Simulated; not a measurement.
# Cu6Ge6Mg, PBE: a self-consistent calculation at fixed positions

Program: an electronic-structure code (development build), plane waves with its own PAW datasets. The cell is a known structure type with other elements put in, then strained and with its atoms displaced. It was generated, and needn't be a real material.

## Input

Lengths are in Å, energies in eV and positions fractional. Keys for the starting density, mixing and convergence are left out.

```yaml
crystal:
  lattice:
    - [2.630996, 4.467308, -0.043766]
    - [-2.648402, 4.477357, -0.054783]
    - [0.017492, -0.090338, 8.219029]
  atoms:
    - { symbol: Cu, position: [0.502308, 0.49019, 0.250132] }
    - { symbol: Cu, position: [0.503314, 0.99639, 0.251474] }
    - { symbol: Cu, position: [0.002696, 0.500958, 0.254529] }
    - { symbol: Cu, position: [0.993585, 0.503293, 0.75328] }
    - { symbol: Cu, position: [0.50823, 0.997335, 0.751137] }
    - { symbol: Cu, position: [0.499749, 0.502574, 0.749175] }
    - { symbol: Ge, position: [0.329296, 0.333657, 0.999759] }
    - { symbol: Ge, position: [0.673639, 0.666432, 0.994948] }
    - { symbol: Mg, position: [0.007327, 0.005495, 0.00355] }
    - { symbol: Ge, position: [0.010693, 0.000628, 0.342352] }
    - { symbol: Ge, position: [0.996064, 0.004078, 0.654551] }
    - { symbol: Ge, position: [0.325064, 0.336484, 0.499492] }
    - { symbol: Ge, position: [0.675809, 0.658174, 0.498342] }
kpoints:
  mp_grid: { grid: [4, 4, 3], shift: [0.0, 0.5, 0.0] }
magnetization:
  spin_polarized: false
scf:
  occupations: { method: fermi_dirac }
  lower_state_search: "off"
hamiltonian:
  pseudopotentials: { kind: paw }
  xc: pbe
basis:
  ecutwfc: 420
```

## Result

- Free energy: -67443.9765 eV per cell, -5187.9982 eV per atom (its zero depends on the PAW datasets)
- Energy extrapolated to zero smearing: -67443.9097 eV per cell
- Valence electrons: 208
- k-points at the start of the run: 24
- Spin: not polarised

Electrons near each atom are the smooth valence density's integral over a sphere (radii in Å: Cu 1.40, Ge 1.40, Mg 1.40). The spheres may overlap, only waves up to 11 Å⁻¹ are summed, and the values aren't ionic charges.

| Atom | Electrons |
|---|---|
| Cu 1 | 18.76 |
| Cu 2 | 18.75 |
| Cu 3 | 18.79 |
| Cu 4 | 18.79 |
| Cu 5 | 18.76 |
| Cu 6 | 18.77 |
| Ge 7 | 13.03 |
| Ge 8 | 13.03 |
| Mg 9 | 8.83 |
| Ge 10 | 12.92 |
| Ge 11 | 12.88 |
| Ge 12 | 12.98 |
| Ge 13 | 12.99 |

Long-wave Fourier components of the smooth valence density, as its integral over the cell times exp(-iG·r), in electrons:

| h k l | d, Å | Re | Im |
|---|---|---|---|
| 0 0 1 | 8.217 | -5.61 | -0.09 |
| 0 1 0 | 4.554 | -25.9 | -0.49 |
| 1 0 0 | 4.539 | -23.4 | 1.08 |
| 1 1 0 | 4.471 | -26.2 | -0.40 |
| 0 0 2 | 4.109 | -53.6 | 2.53 |
| 0 1 -1 | 4.008 | -2.19 | 0.54 |
| 1 0 -1 | 3.986 | -2.59 | 0.35 |
| 1 1 -1 | 3.964 | -5.32 | 0.43 |
| 1 0 1 | 3.960 | -7.06 | -0.40 |
| 0 1 1 | 3.958 | -5.04 | -0.33 |
| 1 1 1 | 3.892 | -3.99 | -0.32 |
| 0 1 -2 | 3.073 | 9.66 | 1.13 |
| 1 1 -2 | 3.059 | 7.37 | 1.70 |
| 1 0 -2 | 3.058 | 10.9 | -1.86 |

This state isn't known to be the ground state.
